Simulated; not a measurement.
# Cl8Ag2Au2, PBE: a self-consistent calculation at fixed positions

Program: an electronic-structure code (development build), plane waves with its own PAW datasets. The cell is disordered. It was generated, and needn't be a real material.

## Input

Lengths are in Å, energies in eV and positions fractional. Keys for the starting density, mixing and convergence are left out.

```yaml
crystal:
  lattice:
    - [7.433, 0.385801, 0.649481]
    - [-0.725051, 5.541432, -0.319143]
    - [-0.971459, 1.748298, 7.230776]
  atoms:
    - { symbol: Cl, position: [0.709398, 0.865982, 0.614764] }
    - { symbol: Cl, position: [0.927537, 0.512494, 0.782894] }
    - { symbol: Cl, position: [0.584144, 0.425692, 0.485472] }
    - { symbol: Cl, position: [0.319998, 0.336728, 0.768372] }
    - { symbol: Cl, position: [0.333078, 0.818796, 0.944734] }
    - { symbol: Cl, position: [0.173669, 0.871277, 0.604987] }
    - { symbol: Cl, position: [0.95875, 0.257781, 0.506228] }
    - { symbol: Cl, position: [0.9378, 0.988574, 0.886892] }
    - { symbol: Ag, position: [0.138608, 0.331955, 0.134352] }
    - { symbol: Ag, position: [0.631095, 0.468663, 0.067651] }
    - { symbol: Au, position: [0.941587, 0.770381, 0.287827] }
    - { symbol: Au, position: [0.444187, 0.946657, 0.30518] }
kpoints:
  mp_grid: { grid: [3, 4, 3], shift: [0.5, 0.0, 0.5] }
magnetization:
  spin_polarized: false
scf:
  occupations: { method: fermi_dirac }
  lower_state_search: "off"
hamiltonian:
  pseudopotentials: { kind: paw }
  xc: pbe
basis:
  ecutwfc: 420
```

## Result

- Free energy: -50109.3107 eV per cell, -4175.7759 eV per atom (its zero depends on the PAW datasets)
- Energy extrapolated to zero smearing: -50109.1007 eV per cell
- Valence electrons: 132
- k-points at the start of the run: 19
- Spin: not polarised

Electrons near each atom are the smooth valence density's integral over a sphere (radii in Å: Cl 1.28, Ag 1.40, Au 1.40). The spheres may overlap, only waves up to 11 Å⁻¹ are summed, and the values aren't ionic charges.

| Atom | Electrons |
|---|---|
| Cl 1 | 5.97 |
| Cl 2 | 5.98 |
| Cl 3 | 5.96 |
| Cl 4 | 5.97 |
| Cl 5 | 6.00 |
| Cl 6 | 5.97 |
| Cl 7 | 5.98 |
| Cl 8 | 5.98 |
| Ag 9 | 17.67 |
| Ag 10 | 17.66 |
| Au 11 | 17.45 |
| Au 12 | 17.44 |

Long-wave Fourier components of the smooth valence density, as its integral over the cell times exp(-iG·r), in electrons:

| h k l | d, Å | Re | Im |
|---|---|---|---|
| 1 0 0 | 7.445 | 6.75 | -1.05 |
| 0 0 1 | 7.361 | 8.16 | -27.3 |
| 0 1 0 | 5.476 | -5.18 | 5.02 |
| 1 0 -1 | 5.281 | 0.37 | -6.76 |
| 1 0 1 | 5.189 | -2.43 | -1.77 |
| 0 1 1 | 4.859 | -15.3 | -13.4 |
| 1 -1 0 | 4.585 | 8.53 | -12.3 |
| 1 1 0 | 4.256 | -11.2 | -10.5 |
| 1 -1 -1 | 4.228 | 17.9 | -0.46 |
| 0 1 -1 | 4.040 | -24.4 | -8.85 |
| 1 1 1 | 3.927 | 0.86 | 8.31 |
| 2 0 0 | 3.722 | 17.5 | -4.08 |
| 0 0 2 | 3.680 | -8.65 | -8.05 |
| 1 -1 1 | 3.625 | 3.60 | 3.69 |

This state isn't known to be the ground state.
